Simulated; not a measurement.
# C3Nb, PBE: a self-consistent calculation at fixed positions

Program: an electronic-structure code (development build), plane waves with its own PAW datasets. The cell is a known structure type with other elements put in, then strained and with its atoms displaced. It was generated, and needn't be a real material.

## Input

Lengths are in Å, energies in eV and positions fractional. Keys for the starting density, mixing and convergence are left out.

```yaml
crystal:
  lattice:
    - [0.016685, 3.144736, 0.015031]
    - [3.112023, 0.016685, 0.002746]
    - [1.561203, 1.563463, -3.627769]
  atoms:
    - { symbol: C, position: [0.485454, 0.499681, 0.002533] }
    - { symbol: C, position: [0.709806, 0.24662, 0.514174] }
    - { symbol: C, position: [0.216809, 0.791571, 0.492209] }
    - { symbol: Nb, position: [0.028492, 0.015892, 0.973091] }
kpoints:
  mp_grid: { grid: [6, 6, 5], shift: [0.0, 0.5, 0.5] }
magnetization:
  spin_polarized: false
scf:
  occupations: { method: fermi_dirac }
  lower_state_search: "off"
hamiltonian:
  pseudopotentials: { kind: paw }
  xc: pbe
basis:
  ecutwfc: 420
```

## Result

- Free energy: -5297.4980 eV per cell, -1324.3745 eV per atom (its zero depends on the PAW datasets)
- Energy extrapolated to zero smearing: -5297.4677 eV per cell
- Valence electrons: 25
- k-points at the start of the run: 90
- Spin: not polarised

Electrons near each atom are the smooth valence density's integral over a sphere (radii in Å: C 1.06, Nb 1.40). The spheres may overlap, only waves up to 11 Å⁻¹ are summed, and the values aren't ionic charges.

| Atom | Electrons |
|---|---|
| C 1 | 3.74 |
| C 2 | 3.53 |
| C 3 | 3.52 |
| Nb 4 | 11.90 |

Long-wave Fourier components of the smooth valence density, as its integral over the cell times exp(-iG·r), in electrons:

| h k l | d, Å | Re | Im |
|---|---|---|---|
| 0 0 1 | 3.636 | 5.41 | 1.47 |
| 1 0 0 | 2.896 | 4.10 | -1.44 |
| 1 0 1 | 2.876 | 4.06 | -0.31 |
| 0 1 0 | 2.863 | 4.77 | -0.71 |
| 0 1 1 | 2.859 | 3.92 | 0.54 |
| 1 1 1 | 2.224 | 2.98 | -0.66 |
| 1 -1 0 | 2.200 | 3.11 | -1.22 |
| 1 0 -1 | 1.929 | 2.25 | -1.20 |
| 0 1 -1 | 1.914 | 1.71 | -0.89 |
| 1 0 2 | 1.911 | 2.41 | 0.54 |
| 0 1 2 | 1.911 | 2.11 | 0.79 |
| 1 1 0 | 1.904 | 6.19 | -0.60 |
| 1 1 2 | 1.891 | 6.21 | 0.40 |
| 1 -1 -1 | 1.887 | 5.94 | 0.01 |

This state isn't known to be the ground state.
